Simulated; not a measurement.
# Sr2O2Cl2, r2SCAN: a self-consistent calculation at fixed positions

Program: an electronic-structure code (development build), plane waves with its own PAW datasets. The cell is a known structure type with other elements put in, then strained and with its atoms displaced. It was generated, and needn't be a real material.

## Input

Lengths are in Å, energies in eV and positions fractional. Keys for the starting density, mixing and convergence are left out.

```yaml
crystal:
  lattice:
    - [4.05954, -0.016266, 0.077467]
    - [-0.016266, 3.883378, -0.108561]
    - [0.130938, -0.183494, 6.856668]
  atoms:
    - { symbol: Sr, position: [0.962443, 0.514471, 0.172758] }
    - { symbol: Sr, position: [0.489706, 0.011269, 0.847753] }
    - { symbol: O, position: [0.995289, 0.998407, 0.022932] }
    - { symbol: O, position: [0.48963, 0.498149, 0.009269] }
    - { symbol: Cl, position: [0.007439, 0.495253, 0.617724] }
    - { symbol: Cl, position: [0.51609, 0.989184, 0.33342] }
kpoints:
  mp_grid: { grid: [5, 5, 3], shift: [0.5, 0.0, 0.5] }
magnetization:
  spin_polarized: false
scf:
  occupations: { method: fermi_dirac }
  lower_state_search: "off"
hamiltonian:
  pseudopotentials: { kind: paw }
  xc: r2scan
basis:
  ecutwfc: 500
```

## Result

- Free energy: -10420.1023 eV per cell, -1736.6837 eV per atom (its zero depends on the PAW datasets)
- Energy extrapolated to zero smearing: -10419.9664 eV per cell
- Valence electrons: 46
- k-points at the start of the run: 38
- Spin: not polarised

Electrons near each atom are the smooth valence density's integral over a sphere (radii in Å: Sr 1.40, O 0.95, Cl 1.28). The spheres may overlap, only waves up to 11 Å⁻¹ are summed, and the values aren't ionic charges.

| Atom | Electrons |
|---|---|
| Sr 1 | 8.41 |
| Sr 2 | 8.31 |
| O 3 | 5.63 |
| O 4 | 5.63 |
| Cl 5 | 6.17 |
| Cl 6 | 6.17 |

Long-wave Fourier components of the smooth valence density, as its integral over the cell times exp(-iG·r), in electrons:

| h k l | d, Å | Re | Im |
|---|---|---|---|
| 0 0 1 | 6.845 | 12.5 | -2.91 |
| 1 0 0 | 4.057 | -0.04 | 1.15 |
| 0 1 0 | 3.879 | -0.08 | 0.30 |
| 1 0 1 | 3.550 | 0.21 | -3.06 |
| 0 1 -1 | 3.457 | 0.50 | -2.47 |
| 1 0 -1 | 3.434 | -3.62 | 3.27 |
| 0 0 2 | 3.423 | 2.95 | -1.88 |
| 0 1 1 | 3.299 | 2.52 | 2.26 |
| 1 -1 0 | 2.813 | -6.03 | -0.86 |
| 1 1 0 | 2.795 | -6.21 | 0.06 |
| 1 0 2 | 2.666 | 1.31 | -13.9 |
| 1 -1 1 | 2.664 | 7.26 | -1.22 |
| 0 1 -2 | 2.639 | -1.20 | -11.8 |
| 1 1 -1 | 2.599 | 7.85 | 0.20 |

This state isn't known to be the ground state.
